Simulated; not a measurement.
# Re4Si4, PBE +U: a self-consistent calculation at fixed positions

Program: an electronic-structure code (development build), plane waves with its own PAW datasets. The cell is strained, with displaced atoms. It was generated, and needn't be a real material.

## Input

Lengths are in Å, energies in eV and positions fractional. Keys for the starting density, mixing and convergence are left out.

```yaml
crystal:
  lattice:
    - [4.676917, -0.127138, -0.024244]
    - [-0.127138, 4.667538, 0.053814]
    - [-0.024244, 0.053814, 4.78992]
  atoms:
    - { symbol: Re, position: [0.149666, 0.141175, 0.13617], spin: 2.0 }
    - { symbol: Re, position: [0.341251, 0.857143, 0.605603], spin: 2.0 }
    - { symbol: Re, position: [0.650594, 0.377998, 0.82011], spin: 2.0 }
    - { symbol: Re, position: [0.828841, 0.605546, 0.367583], spin: 2.0 }
    - { symbol: Si, position: [0.882131, 0.818778, 0.819562] }
    - { symbol: Si, position: [0.659665, 0.178717, 0.400978] }
    - { symbol: Si, position: [0.402183, 0.691083, 0.119027] }
    - { symbol: Si, position: [0.160131, 0.329737, 0.653502] }
kpoints:
  mp_grid: { grid: [4, 4, 4], shift: [0.0, 0.0, 0.0] }
magnetization:
  spin_polarized: true
  magnetic_field: -223.2
scf:
  occupations: { method: methfessel_paxton, width: 0.054 }
  lower_state_search: "off"
hamiltonian:
  pseudopotentials: { kind: paw }
  xc: pbe
  hubbard:
    projectors: all-electron-ortho-atomic
    sites:
      - { l: d, u: 1.47, j: 0.7, site: 0 }
      - { l: d, u: 1.47, j: 0.7, site: 1 }
      - { l: d, u: 1.47, j: 0.7, site: 2 }
      - { l: d, u: 1.47, j: 0.7, site: 3 }
basis:
  ecutwfc: 420
```

## Result

- Free energy: -46010.2490 eV per cell, -5751.2811 eV per atom (its zero depends on the PAW datasets)
- Energy extrapolated to zero smearing: -46010.2490 eV per cell
- Valence electrons: 76
- k-points at the start of the run: 36
- Spin: collinear
- Total spin moment of the cell: about -0.1 μB

Electrons near each atom are the smooth valence density's integral over a sphere (radii in Å: Re 1.40, Si 1.40). The spheres may overlap, only waves up to 11 Å⁻¹ are summed, and the values aren't ionic charges. The spin moments are the program's own, from other spheres that don't overlap.

| Atom | Electrons | Spin moment, μB |
|---|---|---|
| Re 1 | 13.97 | -0.02 |
| Re 2 | 14.29 | -0.02 |
| Re 3 | 14.40 | -0.01 |
| Re 4 | 14.41 | -0.02 |
| Si 5 | 4.32 | 0.00 |
| Si 6 | 4.83 | 0.00 |
| Si 7 | 4.11 | 0.00 |
| Si 8 | 4.33 | 0.00 |

Long-wave Fourier components of the smooth valence density, as the integral over the cell of the density times exp(-iG·r), in electrons:

| h k l | d, Å | Re | Im |
|---|---|---|---|
| 0 0 1 | 4.789 | -5.04 | 1.46 |
| 1 0 0 | 4.672 | -0.94 | 0.76 |
| 0 1 0 | 4.662 | -2.94 | -0.70 |
| 1 -1 0 | 3.393 | 0.54 | -18.0 |
| 0 1 1 | 3.378 | 1.30 | -15.2 |
| 1 0 -1 | 3.360 | 3.44 | 10.9 |
| 1 0 1 | 3.329 | 0.74 | -14.0 |
| 0 1 -1 | 3.304 | 0.98 | -11.9 |
| 1 1 0 | 3.214 | 1.30 | -20.7 |
| 1 -1 -1 | 2.799 | 8.74 | 13.0 |
| 1 -1 1 | 2.739 | 11.8 | -8.08 |
| 1 1 1 | 2.680 | 2.34 | 14.4 |
| 1 1 -1 | 2.658 | 7.39 | -10.8 |
| 0 0 2 | 2.394 | -4.09 | -1.26 |

This state isn't known to be the ground state.
